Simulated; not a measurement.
# In2Te4Mg2, r2SCAN: a self-consistent calculation at fixed positions

Program: an electronic-structure code (development build), plane waves with its own PAW datasets. The cell is a known structure type with other elements put in, then strained and with its atoms displaced. It was generated, and needn't be a real material.

## Input

Lengths are in Å, energies in eV and positions fractional. Keys for the starting density, mixing and convergence are left out.

```yaml
crystal:
  lattice:
    - [0.041448, 6.374318, -0.093664]
    - [6.244429, 0.041448, -0.162638]
    - [3.301788, 3.299365, -6.500232]
  atoms:
    - { symbol: In, position: [0.484131, 0.512193, 0.996965] }
    - { symbol: In, position: [0.278943, 0.738963, 0.500166] }
    - { symbol: Te, position: [0.378738, 0.371938, 0.728358] }
    - { symbol: Te, position: [0.593694, 0.137642, 0.226544] }
    - { symbol: Te, position: [0.881743, 0.874288, 0.751549] }
    - { symbol: Te, position: [0.160172, 0.637271, 0.225668] }
    - { symbol: Mg, position: [0.023672, 0.969162, 0.023757] }
    - { symbol: Mg, position: [0.771752, 0.228756, 0.53065] }
kpoints:
  mp_grid: { grid: [3, 4, 3], shift: [0.0, 0.5, 0.5] }
magnetization:
  spin_polarized: false
scf:
  occupations: { method: fermi_dirac }
  lower_state_search: "off"
hamiltonian:
  pseudopotentials: { kind: paw }
  xc: r2scan
basis:
  ecutwfc: 500
```

## Result

- Free energy: -43056.7212 eV per cell, -5382.0901 eV per atom (its zero depends on the PAW datasets)
- Energy extrapolated to zero smearing: -43056.6454 eV per cell
- Valence electrons: 110
- k-points at the start of the run: 18
- Spin: not polarised

Electrons near each atom are the smooth valence density's integral over a sphere (radii in Å: In 1.40, Te 1.40, Mg 1.40). The spheres may overlap, only waves up to 11 Å⁻¹ are summed, and the values aren't ionic charges.

| Atom | Electrons |
|---|---|
| In 1 | 11.73 |
| In 2 | 11.69 |
| Te 3 | 14.34 |
| Te 4 | 14.31 |
| Te 5 | 14.30 |
| Te 6 | 14.41 |
| Mg 7 | 9.01 |
| Mg 8 | 8.97 |

Long-wave Fourier components of the smooth valence density, as its integral over the cell times exp(-iG·r), in electrons:

| h k l | d, Å | Re | Im |
|---|---|---|---|
| 0 0 1 | 6.364 | 2.49 | 0.86 |
| 1 0 1 | 5.764 | -6.26 | 3.60 |
| 0 1 1 | 5.717 | 0.48 | 0.60 |
| 1 0 0 | 5.634 | -6.76 | -8.49 |
| 0 1 0 | 5.493 | -1.64 | 4.42 |
| 1 1 1 | 4.485 | -0.26 | 2.67 |
| 1 -1 0 | 4.431 | 0.53 | 0.88 |
| 1 1 2 | 3.768 | 39.2 | -48.7 |
| 1 -1 -1 | 3.664 | 28.1 | -46.2 |
| 1 -1 1 | 3.609 | 25.3 | 35.2 |
| 0 1 2 | 3.594 | -6.16 | 2.98 |
| 1 0 2 | 3.579 | -0.02 | -0.54 |
| 1 1 0 | 3.572 | 34.6 | 42.4 |
| 1 0 -1 | 3.486 | 4.64 | -2.55 |

This state isn't known to be the ground state.
